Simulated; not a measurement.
# Br8Cs2Au2, PBE: a self-consistent calculation at fixed positions

Program: an electronic-structure code (development build), plane waves with its own PAW datasets. The cell is a known structure type with other elements put in, at an estimated volume. It was generated, and needn't be a real material.

## Input

Lengths are in Å, energies in eV and positions fractional. Keys for the starting density, mixing and convergence are left out.

```yaml
crystal:
  lattice:
    - [0.0, 6.128845, 0.0]
    - [1.397391, -3.064423, 6.344144]
    - [10.135128, 0.0, 0.0]
  atoms:
    - { symbol: Br, position: [0.313, 0.0374, 0.1446] }
    - { symbol: Br, position: [0.7756, 0.9626, 0.3554] }
    - { symbol: Br, position: [0.687, 0.9626, 0.8554] }
    - { symbol: Br, position: [0.2244, 0.0374, 0.6446] }
    - { symbol: Cs, position: [0.7263, 0.5, 0.75] }
    - { symbol: Cs, position: [0.2737, 0.5, 0.25] }
    - { symbol: Br, position: [0.1645, 0.371, 0.9306] }
    - { symbol: Br, position: [0.2935, 0.629, 0.5694] }
    - { symbol: Br, position: [0.8355, 0.629, 0.0694] }
    - { symbol: Br, position: [0.7065, 0.371, 0.4306] }
    - { symbol: Au, position: [0.0, 0.0, 0.0] }
    - { symbol: Au, position: [0.5, 0.0, 0.5] }
kpoints:
  mp_grid: { grid: [3, 3, 2], shift: [0.0, 0.5, 0.0] }
magnetization:
  spin_polarized: false
scf:
  occupations: { method: cold, width: 0.0156 }
  lower_state_search: "off"
hamiltonian:
  pseudopotentials: { kind: paw }
  xc: pbe
basis:
  ecutwfc: 420
```

## Result

- Free energy: -59914.2245 eV per cell, -4992.8520 eV per atom (its zero depends on the PAW datasets)
- Energy extrapolated to zero smearing: -59914.2245 eV per cell
- Valence electrons: 112
- k-points at the start of the run: 8
- Spin: not polarised

Electrons near each atom are the smooth valence density's integral over a sphere (radii in Å: Br 1.40, Cs 1.40, Au 1.40). The spheres may overlap, only waves up to 11 Å⁻¹ are summed, and the values aren't ionic charges.

| Atom | Electrons |
|---|---|
| Br 1 | 6.14 |
| Br 2 | 6.14 |
| Br 3 | 6.14 |
| Br 4 | 6.14 |
| Cs 5 | 6.70 |
| Cs 6 | 6.70 |
| Br 7 | 6.17 |
| Br 8 | 6.17 |
| Br 9 | 6.17 |
| Br 10 | 6.17 |
| Au 11 | 18.12 |
| Au 12 | 18.12 |

Long-wave Fourier components of the smooth valence density, as the integral over the cell of the density times exp(-iG·r), in electrons:

| h k l | d, Å | Re | Im |
|---|---|---|---|
| 0 1 0 | 6.344 | 26.5 | 0.00 |
| 1 0 0 | 5.519 | -1.70 | 0.00 |
| 1 -1 0 | 5.519 | 1.70 | 0.00 |
| 1 0 1 | 5.024 | 31.9 | 0.00 |
| 1 -1 -1 | 5.024 | 31.9 | 0.00 |
| 0 0 2 | 4.949 | 27.7 | 0.00 |
| 1 0 -1 | 4.639 | 36.7 | 0.00 |
| 1 -1 1 | 4.639 | 36.7 | 0.00 |
| 0 1 2 | 4.386 | 33.4 | 0.00 |
| 1 -1 -2 | 3.869 | 12.9 | 0.00 |
| 1 0 2 | 3.869 | -12.9 | 0.00 |
| 0 1 -2 | 3.549 | 19.3 | 0.00 |
| 1 0 -2 | 3.524 | 16.9 | 0.00 |
| 1 -1 2 | 3.524 | -16.9 | 0.00 |

This state isn't known to be the ground state.
